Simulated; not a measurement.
# F12Tl2Cs6C, a composed functional: a self-consistent calculation at fixed positions

Program: an electronic-structure code (development build), plane waves with its own PAW datasets. The cell is a crystal's, with a point defect. It was generated, and needn't be a real material.

## Input

Lengths are in Å, energies in eV and positions fractional. Keys for the starting density, mixing and convergence are left out.

```yaml
crystal:
  lattice:
    - [-3.438743, 3.462908, 4.860495]
    - [6.947972, -0.020681, 0.064215]
    - [3.397381, 10.381684, -4.88467]
  atoms:
    - { symbol: F, position: [0.998313, 0.285256, 0.004844] }
    - { symbol: F, position: [0.49805, 0.296075, 0.495804] }
    - { symbol: F, position: [0.131491, 0.998653, 0.146159] }
    - { symbol: F, position: [0.650284, 0.008145, 0.648062] }
    - { symbol: F, position: [0.000498, 0.711173, 0.993467] }
    - { symbol: F, position: [0.495746, 0.718008, 0.492672] }
    - { symbol: F, position: [0.362881, 0.999696, 0.356324] }
    - { symbol: F, position: [0.859672, 0.001022, 0.859417] }
    - { symbol: Tl, position: [0.993011, 0.006372, 0.000721] }
    - { symbol: Tl, position: [0.492528, 0.001377, 0.497755] }
    - { symbol: F, position: [0.32771, 0.212813, 0.891799] }
    - { symbol: F, position: [0.815884, 0.208815, 0.393902] }
    - { symbol: F, position: [0.181091, 0.792611, 0.608702] }
    - { symbol: F, position: [0.678542, 0.786018, 0.102365] }
    - { symbol: Cs, position: [0.251019, 0.498523, 0.25615] }
    - { symbol: Cs, position: [0.748644, 0.501952, 0.750651] }
    - { symbol: Cs, position: [0.12237, 0.248929, 0.625478] }
    - { symbol: Cs, position: [0.624041, 0.248347, 0.13034] }
    - { symbol: Cs, position: [0.372923, 0.746225, 0.877639] }
    - { symbol: Cs, position: [0.881243, 0.749255, 0.38123] }
    - { symbol: C, position: [0.948823, 0.842371, 0.890206] }
kpoints:
  mp_grid: { grid: [3, 3, 2], shift: [0.0, 0.0, 0.0] }
magnetization:
  spin_polarized: false
scf:
  occupations: { method: gaussian, width: 0.2406 }
  lower_state_search: "off"
hamiltonian:
  pseudopotentials: { kind: paw }
  xc:
    exchange: { pbe: { weight: 1.0, kappa: 0.786, mu: 0.1111 } }
    correlation: lyp
total_charge: 1
basis:
  ecutwfc: 420
```

## Result

- Free energy: -65665.4962 eV per cell, -3126.9284 eV per atom (its zero depends on the PAW datasets)
- Energy extrapolated to zero smearing: -65665.4233 eV per cell
- Valence electrons: 167
- k-points at the start of the run: 10
- Spin: not polarised

Electrons near each atom are the smooth valence density's integral over a sphere (radii in Å: F 0.96, Tl 1.40, Cs 1.40, C 1.06). The spheres may overlap, only waves up to 11 Å⁻¹ are summed, and the values aren't ionic charges.

| Atom | Electrons |
|---|---|
| F 1 | 6.74 |
| F 2 | 6.70 |
| F 3 | 6.70 |
| F 4 | 6.68 |
| F 5 | 6.79 |
| F 6 | 6.71 |
| F 7 | 6.76 |
| F 8 | 6.84 |
| Tl 9 | 12.29 |
| Tl 10 | 11.91 |
| F 11 | 6.65 |
| F 12 | 6.68 |
| F 13 | 6.69 |
| F 14 | 6.69 |
| Cs 15 | 6.65 |
| Cs 16 | 6.67 |
| Cs 17 | 6.67 |
| Cs 18 | 6.67 |
| Cs 19 | 6.68 |
| Cs 20 | 6.67 |
| C 21 | 4.20 |

Long-wave Fourier components of the smooth valence density, as its integral over the cell times exp(-iG·r), in electrons:

| h k l | d, Å | Re | Im |
|---|---|---|---|
| 0 0 1 | 11.325 | 2.24 | 1.98 |
| 0 1 1 | 5.932 | -0.85 | 2.94 |
| 1 -1 0 | 5.901 | 2.54 | -1.79 |
| 1 0 0 | 5.899 | 2.99 | 1.26 |
| 0 1 0 | 5.717 | 36.7 | 1.96 |
| 0 0 2 | 5.662 | 35.2 | 5.25 |
| 1 0 1 | 5.644 | 36.2 | 4.93 |
| 1 -1 -1 | 5.618 | 34.2 | -1.72 |
| 1 -1 1 | 4.918 | 26.4 | 1.83 |
| 1 0 -1 | 4.898 | 39.2 | -0.46 |
| 0 1 2 | 4.889 | 17.8 | 2.12 |
| 0 1 -1 | 4.547 | 3.27 | 0.90 |
| 1 0 2 | 4.488 | 0.32 | 1.10 |
| 1 -1 -2 | 4.461 | -1.65 | -0.65 |

This state isn't known to be the ground state.
